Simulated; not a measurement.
# Pb6Tb2, r2SCAN: a self-consistent calculation at fixed positions

Program: an electronic-structure code (development build), plane waves with its own PAW datasets. The cell matches entry 1538899 of the Crystallography Open Database, at 0.974 times its volume per atom.

## Input

Lengths are in Å, energies in eV and positions fractional. Keys for the starting density, mixing and convergence are left out.

```yaml
crystal:
  lattice:
    - [4.7683498, 4.7683498, 0.0]
    - [4.7683498, -4.7683498, 0.0]
    - [0.0, 0.0, 4.7683498]
  atoms:
    - { symbol: Pb, position: [0.25, 0.75, 0.5] }
    - { symbol: Pb, position: [0.75, 0.25, 0.5] }
    - { symbol: Pb, position: [0.25, 0.25, 0.5] }
    - { symbol: Pb, position: [0.75, 0.75, 0.5] }
    - { symbol: Pb, position: [0.0, 0.5, 0.0] }
    - { symbol: Pb, position: [0.5, 0.0, 0.0] }
    - { symbol: Tb, position: [0.0, 0.0, 0.0], spin: 6.0 }
    - { symbol: Tb, position: [0.5, 0.5, 0.0], spin: -6.0 }
kpoints:
  mp_grid: { grid: [3, 3, 4], shift: [0.5, 0.5, 0.5] }
magnetization:
  spin_polarized: true
scf:
  occupations: { method: fermi_dirac }
hamiltonian:
  pseudopotentials: { kind: paw }
  xc: r2scan
basis:
  ecutwfc: 500
```

## Result

- Free energy: -91442.0818 eV per cell, -11430.2602 eV per atom (its zero depends on the PAW datasets)
- Energy extrapolated to zero smearing: -91441.9686 eV per cell
- Valence electrons: 122
- k-points at the start of the run: 18 (the crystal's symmetry wasn't imposed)
- Spin: collinear
- Total spin moment of the cell: about 0.0 μB

Electrons near each atom are the smooth valence density's integral over a sphere (radii in Å: Pb 1.40, Tb 1.40). The spheres may overlap, only waves up to 11 Å⁻¹ are summed, and the values aren't ionic charges. The spin moments are the program's own, from other spheres that don't overlap.

| Atom | Electrons | Spin moment, μB |
|---|---|---|
| Pb 1 | 12.11 | 0.00 |
| Pb 2 | 12.11 | 0.00 |
| Pb 3 | 12.11 | 0.00 |
| Pb 4 | 12.11 | 0.00 |
| Pb 5 | 12.11 | 0.00 |
| Pb 6 | 12.11 | 0.00 |
| Tb 7 | 16.71 | 5.93 |
| Tb 8 | 16.71 | -5.93 |

Long-wave Fourier components of the smooth valence density, as its integral over the cell times exp(-iG·r), in electrons:

| h k l | d, Å | Re | Im |
|---|---|---|---|
| 0 0 1 | 4.768 | 8.78 | 0.00 |
| 1 1 0 | 4.768 | 8.80 | 0.00 |
| 1 -1 0 | 4.768 | 8.82 | 0.00 |
| 0 2 0 | 3.372 | 8.04 | 0.00 |
| 1 1 1 | 3.372 | 8.03 | 0.00 |
| 1 1 -1 | 3.372 | 8.03 | 0.00 |
| 1 -1 1 | 3.372 | 8.04 | 0.00 |
| 1 -1 -1 | 3.372 | 8.04 | 0.00 |
| 2 0 0 | 3.372 | 8.04 | 0.00 |
| 0 2 1 | 2.753 | 62.2 | 0.00 |
| 0 2 -1 | 2.753 | 62.2 | 0.00 |
| 2 0 1 | 2.753 | 62.2 | 0.00 |
| 2 0 -1 | 2.753 | 62.2 | 0.00 |
| 0 0 2 | 2.384 | 52.4 | 0.00 |

This state isn't known to be the ground state. An open f shell has many self-consistent states, and a run often ends in a higher one.
